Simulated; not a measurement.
# Li5Pb4, a composed functional: a self-consistent calculation at fixed positions

Program: an electronic-structure code (development build), plane waves with its own PAW datasets. The system is an isolated atom, molecule or cluster in a periodic box.

## Input

Lengths are in Å, energies in eV and positions fractional. Keys for the starting density, mixing and convergence are left out.

```yaml
crystal:
  lattice:
    - [16.074855, 0.0, 0.0]
    - [0.0, 16.000758, 0.0]
    - [0.0, 0.0, 15.553465]
  atoms:
    - { symbol: Li, position: [0.502675443, 0.597990971, 0.650769451] }
    - { symbol: Li, position: [0.439092662, 0.339467993, 0.539244187] }
    - { symbol: Li, position: [0.394541062, 0.573989824, 0.37966698] }
    - { symbol: Li, position: [0.49915726, 0.499864593, 0.499562867] }
    - { symbol: Pb, position: [0.3379032, 0.511716467, 0.570437912] }
    - { symbol: Li, position: [0.6620968, 0.488889279, 0.433156614] }
    - { symbol: Pb, position: [0.60398289, 0.423604586, 0.621283755] }
    - { symbol: Pb, position: [0.55743704, 0.660532007, 0.461535737] }
    - { symbol: Pb, position: [0.49681576, 0.40319419, 0.349230549] }
kpoints:
  mp_grid: { grid: [1, 1, 1], shift: [0, 0, 0] }
magnetization:
  spin_polarized: false
scf:
  occupations: { method: fermi_dirac, width: 0.0288 }
hamiltonian:
  pseudopotentials: { kind: paw }
  xc: { exchange: pbesol, correlation: pbesol, exx: { coeff: 0.207 } }
total_charge: -1
basis:
  ecutwfc: 420
```

## Result

- Free energy: -48172.3937 eV per cell, -5352.4882 eV per atom (its zero depends on the PAW datasets)
- Valence electrons: 72
- k-points at the start of the run: 1
- Spin: not polarised

Electrons near each atom are the smooth valence density's integral over a sphere (radii in Å: Li 1.40, Pb 1.40). The spheres may overlap, only waves up to 11 Å⁻¹ are summed, and the values aren't ionic charges.

| Atom | Electrons |
|---|---|
| Li 1 | 2.33 |
| Li 2 | 2.33 |
| Li 3 | 2.34 |
| Li 4 | 2.82 |
| Pb 5 | 11.92 |
| Li 6 | 2.33 |
| Pb 7 | 11.92 |
| Pb 8 | 11.92 |
| Pb 9 | 11.92 |

Long-wave Fourier components of the smooth valence density, as its integral over the cell times exp(-iG·r), in electrons:

| h k l | d, Å | Re | Im |
|---|---|---|---|
| 1 0 0 | 16.075 | -57.4 | 0.92 |
| 0 1 0 | 16.001 | -57.1 | -1.31 |
| 0 0 1 | 15.553 | -56.1 | 0.84 |
| 1 1 0 | 11.340 | 44.9 | 2.83 |
| 1 -1 0 | 11.340 | 43.7 | 0.44 |
| 1 0 1 | 11.178 | 44.4 | 2.95 |
| 1 0 -1 | 11.178 | 43.8 | -2.82 |
| 0 1 1 | 11.153 | 44.4 | -5.21 |
| 0 1 -1 | 11.153 | 43.7 | 0.32 |
| 1 1 1 | 9.163 | -32.8 | 2.43 |
| 1 1 -1 | 9.163 | -33.1 | -2.50 |
| 1 -1 1 | 9.163 | -35.1 | -8.50 |
| 1 -1 -1 | 9.163 | -33.2 | -0.43 |
| 2 0 0 | 8.037 | 26.7 | -7.12 |

This state isn't known to be the ground state.
